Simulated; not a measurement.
# CoN2C2S2, r2SCAN: a self-consistent calculation at fixed positions

Program: an electronic-structure code (development build), plane waves with its own PAW datasets. The cell is disordered. It was generated, and needn't be a real material.

## Input

Lengths are in Å, energies in eV and positions fractional. Keys for the starting density, mixing and convergence are left out.

```yaml
crystal:
  lattice:
    - [4.217395, -0.604174, 0.765408]
    - [0.78377, 5.367703, 0.027705]
    - [0.744497, 0.1392, 5.152414]
  atoms:
    - { symbol: Co, position: [0.193905, 0.643887, 0.802088] }
    - { symbol: "N", position: [0.411166, 0.220546, 0.568077] }
    - { symbol: "N", position: [0.004429, 0.336942, 0.351641] }
    - { symbol: C, position: [0.884123, 0.061992, 0.71976] }
    - { symbol: C, position: [0.723192, 0.694532, 0.359068] }
    - { symbol: S, position: [0.595244, 0.363992, 0.074724] }
    - { symbol: S, position: [0.261877, 0.922598, 0.250879] }
kpoints:
  mp_grid: { grid: [5, 4, 4], shift: [0.0, 0.0, 0.5] }
magnetization:
  spin_polarized: false
scf:
  occupations: { method: fermi_dirac, width: 0.0128 }
  lower_state_search: "off"
hamiltonian:
  pseudopotentials: { kind: paw }
  xc: r2scan
basis:
  ecutwfc: 500
```

## Result

- Free energy: -8191.1120 eV per cell, -1170.1589 eV per atom (its zero depends on the PAW datasets)
- Energy extrapolated to zero smearing: -8191.1093 eV per cell
- Valence electrons: 47
- k-points at the start of the run: 40
- Spin: not polarised

Electrons near each atom are the smooth valence density's integral over a sphere (radii in Å: Co 1.39, N 1.02, C 1.06, S 1.32). The spheres may overlap, only waves up to 11 Å⁻¹ are summed, and the values aren't ionic charges.

| Atom | Electrons |
|---|---|
| Co 1 | 15.70 |
| N 2 | 4.16 |
| N 3 | 4.17 |
| C 4 | 2.90 |
| C 5 | 2.95 |
| S 6 | 4.84 |
| S 7 | 4.85 |

Long-wave Fourier components of the smooth valence density, as its integral over the cell times exp(-iG·r), in electrons:

| h k l | d, Å | Re | Im |
|---|---|---|---|
| 0 1 0 | 5.417 | -7.91 | 4.44 |
| 0 0 1 | 4.943 | -0.38 | 6.86 |
| 1 0 0 | 4.114 | 3.72 | -12.4 |
| 1 0 1 | 3.795 | 10.4 | 1.36 |
| 0 1 1 | 3.753 | -12.0 | -0.06 |
| 0 1 -1 | 3.558 | 3.93 | 10.0 |
| 1 -1 0 | 3.298 | -10.7 | 0.26 |
| 1 1 0 | 3.256 | 6.63 | 8.42 |
| 1 1 1 | 3.151 | -8.86 | 12.2 |
| 1 -1 1 | 3.067 | -10.8 | -9.04 |
| 1 0 -1 | 2.768 | -9.60 | -5.52 |
| 0 2 0 | 2.708 | -6.03 | -8.74 |
| 1 -1 -1 | 2.505 | -0.25 | 8.87 |
| 1 0 2 | 2.487 | -2.03 | 15.4 |

This state isn't known to be the ground state.
